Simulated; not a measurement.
# Y2Zn2O8, r2SCAN: a self-consistent calculation at fixed positions

Program: an electronic-structure code (development build), plane waves with its own PAW datasets. The cell is a known structure type with other elements put in, then strained and with its atoms displaced. It was generated, and needn't be a real material.

## Input

Lengths are in Å, energies in eV and positions fractional. Keys for the starting density, mixing and convergence are left out.

```yaml
crystal:
  lattice:
    - [-3.570841, 3.666116, 3.209312]
    - [3.469451, -3.810396, 3.25811]
    - [3.646996, 3.886551, -3.373465]
  atoms:
    - { symbol: "Y", position: [0.010053, 0.001916, 0.983564] }
    - { symbol: "Y", position: [0.796523, 0.257571, 0.509257] }
    - { symbol: Zn, position: [0.540303, 0.502015, 0.040815] }
    - { symbol: Zn, position: [0.251875, 0.729578, 0.50042] }
    - { symbol: O, position: [0.519623, 0.345222, 0.181296] }
    - { symbol: O, position: [0.11691, 0.3925, 0.332866] }
    - { symbol: O, position: [0.204537, 0.415433, 0.89938] }
    - { symbol: O, position: [0.097728, 0.767798, 0.678928] }
    - { symbol: O, position: [0.307541, 0.993372, 0.347598] }
    - { symbol: O, position: [0.650006, 0.491639, 0.848544] }
    - { symbol: O, position: [0.593337, 0.944218, 0.715259] }
    - { symbol: O, position: [0.722427, 0.868205, 0.195531] }
kpoints:
  mp_grid: { grid: [4, 4, 4], shift: [0.0, 0.0, 0.0] }
magnetization:
  spin_polarized: false
scf:
  occupations: { method: fermi_dirac }
  lower_state_search: "off"
hamiltonian:
  pseudopotentials: { kind: paw }
  xc: r2scan
basis:
  ecutwfc: 500
```

## Result

- Free energy: -18909.5622 eV per cell, -1575.7969 eV per atom (its zero depends on the PAW datasets)
- Energy extrapolated to zero smearing: -18909.3408 eV per cell
- Valence electrons: 94
- k-points at the start of the run: 36
- Spin: not polarised

Electrons near each atom are the smooth valence density's integral over a sphere (radii in Å: Y 1.40, Zn 1.40, O 0.95). The spheres may overlap, only waves up to 11 Å⁻¹ are summed, and the values aren't ionic charges.

| Atom | Electrons |
|---|---|
| Y 1 | 8.69 |
| Y 2 | 8.66 |
| Zn 3 | 15.55 |
| Zn 4 | 13.93 |
| O 5 | 5.81 |
| O 6 | 5.75 |
| O 7 | 5.59 |
| O 8 | 5.74 |
| O 9 | 5.46 |
| O 10 | 5.76 |
| O 11 | 5.61 |
| O 12 | 5.66 |

Long-wave Fourier components of the smooth valence density, as its integral over the cell times exp(-iG·r), in electrons:

| h k l | d, Å | Re | Im |
|---|---|---|---|
| 0 0 1 | 5.228 | 1.93 | -2.68 |
| 1 -1 0 | 5.126 | 1.24 | 0.76 |
| 0 1 -1 | 5.017 | -2.17 | -6.54 |
| 1 0 -1 | 4.858 | -6.91 | 5.42 |
| 1 0 0 | 4.805 | -5.87 | -4.47 |
| 0 1 0 | 4.710 | -6.48 | 2.96 |
| 1 -1 1 | 3.773 | 38.3 | -9.86 |
| 1 -1 -1 | 3.556 | 36.5 | 3.74 |
| 1 1 -1 | 3.230 | 2.95 | -2.09 |
| 0 1 -2 | 3.049 | -15.3 | 3.14 |
| 1 -2 1 | 2.972 | -9.78 | -5.97 |
| 1 0 -2 | 2.954 | -6.77 | -13.1 |
| 1 0 1 | 2.918 | -9.45 | 13.6 |
| 2 -1 0 | 2.915 | -7.35 | 17.7 |

This state isn't known to be the ground state.
